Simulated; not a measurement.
# SnCsAu, r2SCAN: a self-consistent calculation at fixed positions

Program: an electronic-structure code (development build), plane waves with its own PAW datasets. The cell is a known structure type with other elements put in, at an estimated volume, with no exact symmetry. It was generated, and needn't be a real material.

## Input

Lengths are in Å, energies in eV and positions fractional. Keys for the starting density, mixing and convergence are left out.

```yaml
crystal:
  lattice:
    - [-0.06183429, 3.65546525, 3.65548202]
    - [3.48882167, 0.05260887, 3.54103887]
    - [3.53414274, 3.58634218, 0.00728878]
  atoms:
    - { symbol: Sn, position: [0.986415, 0.012739, 0.008831] }
    - { symbol: Cs, position: [0.49054, 0.495813, 0.52288] }
    - { symbol: Au, position: [0.254848, 0.258705, 0.260144] }
kpoints:
  mp_grid: { grid: [4, 5, 5], shift: [0.5, 0.0, 0.0] }
magnetization:
  spin_polarized: false
scf:
  occupations: { method: cold, width: 0.0977 }
  lower_state_search: "off"
hamiltonian:
  pseudopotentials: { kind: paw }
  xc: r2scan
basis:
  ecutwfc: 500
```

## Result

- Free energy: -24886.8106 eV per cell, -8295.6035 eV per atom (its zero depends on the PAW datasets)
- Energy extrapolated to zero smearing: -24886.8096 eV per cell
- Valence electrons: 42
- k-points at the start of the run: 50
- Spin: not polarised

Electrons near each atom are the smooth valence density's integral over a sphere (radii in Å: Sn 1.40, Cs 1.40, Au 1.40). The spheres may overlap, only waves up to 11 Å⁻¹ are summed, and the values aren't ionic charges.

| Atom | Electrons |
|---|---|
| Sn 1 | 12.12 |
| Cs 2 | 6.80 |
| Au 3 | 17.87 |

Long-wave Fourier components of the smooth valence density, as its integral over the cell times exp(-iG·r), in electrons:

| h k l | d, Å | Re | Im |
|---|---|---|---|
| 1 0 0 | 4.224 | 4.83 | -14.2 |
| 1 1 1 | 4.128 | 7.49 | 14.3 |
| 0 0 1 | 4.118 | 4.42 | -14.5 |
| 0 1 0 | 4.048 | 4.48 | -15.4 |
| 1 0 1 | 3.593 | -0.07 | 1.20 |
| 1 1 0 | 3.592 | -0.07 | 1.53 |
| 0 1 1 | 3.541 | -0.16 | -0.13 |
| 2 1 1 | 2.584 | 19.0 | -1.55 |
| 1 0 -1 | 2.560 | 18.8 | 1.72 |
| 1 -1 0 | 2.527 | 18.5 | 1.44 |
| 1 1 2 | 2.517 | 18.3 | -3.17 |
| 0 1 -1 | 2.498 | 18.3 | 0.23 |
| 1 2 1 | 2.485 | 18.0 | -2.89 |
| 2 1 0 | 2.203 | 5.70 | 8.49 |

This state isn't known to be the ground state.
